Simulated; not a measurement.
# N2Nb2C2, PBE: a self-consistent calculation at fixed positions

Program: an electronic-structure code (development build), plane waves with its own PAW datasets. The cell is a known structure type with other elements put in, at an estimated volume. It was generated, and needn't be a real material.

## Input

Lengths are in Å, energies in eV and positions fractional. Keys for the starting density, mixing and convergence are left out.

```yaml
crystal:
  lattice:
    - [3.121039, 0.0, 0.0]
    - [0.0, 3.121039, 0.0]
    - [0.0, 0.0, 6.29114]
  atoms:
    - { symbol: "N", position: [0.0, 0.0, 0.0] }
    - { symbol: "N", position: [0.5, 0.5, 0.0] }
    - { symbol: Nb, position: [0.0, 0.5, 0.144], spin: 1, spin_axis: [-0.66189, -0.39923, 0.63444] }
    - { symbol: Nb, position: [0.5, 0.0, 0.856], spin: 1, spin_axis: [-0.80871, -0.23607, 0.53875] }
    - { symbol: C, position: [0.0, 0.5, 0.65] }
    - { symbol: C, position: [0.5, 0.0, 0.35] }
kpoints:
  mp_grid: { grid: [6, 6, 3], shift: [0.5, 0.5, 0.5] }
magnetization:
  noncollinear: true
  spin_orbit: false
scf:
  occupations: { method: fermi_dirac }
hamiltonian:
  pseudopotentials: { kind: paw }
  xc: pbe
basis:
  ecutwfc: 420
```

## Result

- Free energy: -10361.1303 eV per cell, -1726.8551 eV per atom (its zero depends on the PAW datasets)
- Energy extrapolated to zero smearing: -10361.0568 eV per cell
- Valence electrons: 44
- k-points at the start of the run: 12
- Spin: spinor wavefunctions, with every site's spin moment under 0.01 μB

Electrons near each atom are the smooth valence density's integral over a sphere (radii in Å: N 1.02, Nb 1.40, C 1.06). The spheres may overlap, only waves up to 11 Å⁻¹ are summed, and the values aren't ionic charges.

| Atom | Electrons |
|---|---|
| N 1 | 6.02 |
| N 2 | 6.02 |
| Nb 3 | 13.44 |
| Nb 4 | 13.44 |
| C 5 | 3.26 |
| C 6 | 3.26 |

Long-wave Fourier components of the smooth valence density, as its integral over the cell times exp(-iG·r), in electrons:

| h k l | d, Å | Re | Im |
|---|---|---|---|
| 0 0 1 | 6.291 | 18.5 | 0.00 |
| 0 0 2 | 3.146 | 2.44 | 0.00 |
| 0 1 1 | 2.796 | 0.00 | 6.47 |
| 0 1 -1 | 2.796 | 0.00 | -6.47 |
| 1 0 1 | 2.796 | 0.00 | -6.47 |
| 1 0 -1 | 2.796 | 0.00 | 6.47 |
| 0 1 2 | 2.216 | 0.00 | 11.5 |
| 0 1 -2 | 2.216 | 0.00 | -11.5 |
| 1 0 2 | 2.216 | 0.00 | -11.5 |
| 1 0 -2 | 2.216 | 0.00 | 11.5 |
| 1 1 0 | 2.207 | -6.37 | 0.00 |
| 1 -1 0 | 2.207 | -6.37 | 0.00 |
| 0 0 3 | 2.097 | -0.27 | 0.00 |
| 1 1 1 | 2.083 | 1.05 | 0.00 |

This state isn't known to be the ground state.
